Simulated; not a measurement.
# Ti2Ni2, ωPBEh: a self-consistent calculation at fixed positions

Program: an electronic-structure code (development build), plane waves with its own PAW datasets. The cell matches entry 9016342 of the Crystallography Open Database, at 1.020 times its volume per atom.

## Input

Lengths are in Å, energies in eV and positions fractional. Keys for the starting density, mixing and convergence are left out.

```yaml
crystal:
  lattice:
    - [2.90843681, 0.0, 0.0]
    - [-0.50193535, 4.13024399, 0.0]
    - [0.0, 0.0, 4.66261858]
  atoms:
    - { symbol: Ti, position: [0.564, 0.2942, 0.25], spin: 1.0 }
    - { symbol: Ti, position: [0.436, 0.7058, 0.75], spin: 1.0 }
    - { symbol: Ni, position: [0.9669, 0.8229, 0.75], spin: 2.0 }
    - { symbol: Ni, position: [0.0331, 0.1771, 0.25], spin: 2.0 }
kpoints:
  mp_grid: { grid: [6, 4, 4], shift: [0, 0, 0] }
magnetization:
  spin_polarized: true
scf:
  occupations: { method: gaussian, width: 0.1517 }
hamiltonian:
  pseudopotentials: { kind: paw }
  xc: wpbeh
basis:
  ecutwfc: 420
```

## Result

- Free energy: -16650.2815 eV per cell, -4162.5704 eV per atom (its zero depends on the PAW datasets)
- Energy extrapolated to zero smearing: -16650.2721 eV per cell
- Valence electrons: 60
- k-points at the start of the run: 42
- Spin: collinear
- Total spin moment of the cell: about -1.3 μB

Electrons near each atom are the smooth valence density's integral over a sphere (radii in Å: Ti 1.40, Ni 1.38). The spheres may overlap, only waves up to 11 Å⁻¹ are summed, and the values aren't ionic charges. The spin moments are the program's own, from other spheres that don't overlap.

| Atom | Electrons | Spin moment, μB |
|---|---|---|
| Ti 1 | 19.41 | -0.26 |
| Ti 2 | 19.41 | -0.26 |
| Ni 3 | 22.95 | -0.01 |
| Ni 4 | 22.95 | -0.01 |

Long-wave Fourier components of the smooth valence density, as its integral over the cell times exp(-iG·r), in electrons:

| h k l | d, Å | Re | Im |
|---|---|---|---|
| 0 1 0 | 4.130 | 8.64 | 0.00 |
| 0 1 1 | 3.092 | -39.4 | 0.00 |
| 0 1 -1 | 3.092 | 39.4 | 0.00 |
| 1 0 0 | 2.887 | 13.2 | 0.00 |
| 1 -1 0 | 2.513 | 13.8 | 0.00 |
| 1 0 1 | 2.455 | -0.23 | 0.00 |
| 1 0 -1 | 2.455 | 0.23 | 0.00 |
| 0 0 2 | 2.331 | -35.5 | 0.00 |
| 1 1 0 | 2.243 | 12.7 | 0.00 |
| 1 -1 1 | 2.212 | 7.00 | 0.00 |
| 1 -1 -1 | 2.212 | -7.00 | 0.00 |
| 0 2 0 | 2.065 | -22.3 | 0.00 |
| 0 1 2 | 2.030 | -6.66 | 0.00 |
| 0 1 -2 | 2.030 | -6.66 | 0.00 |

This state isn't known to be the ground state.
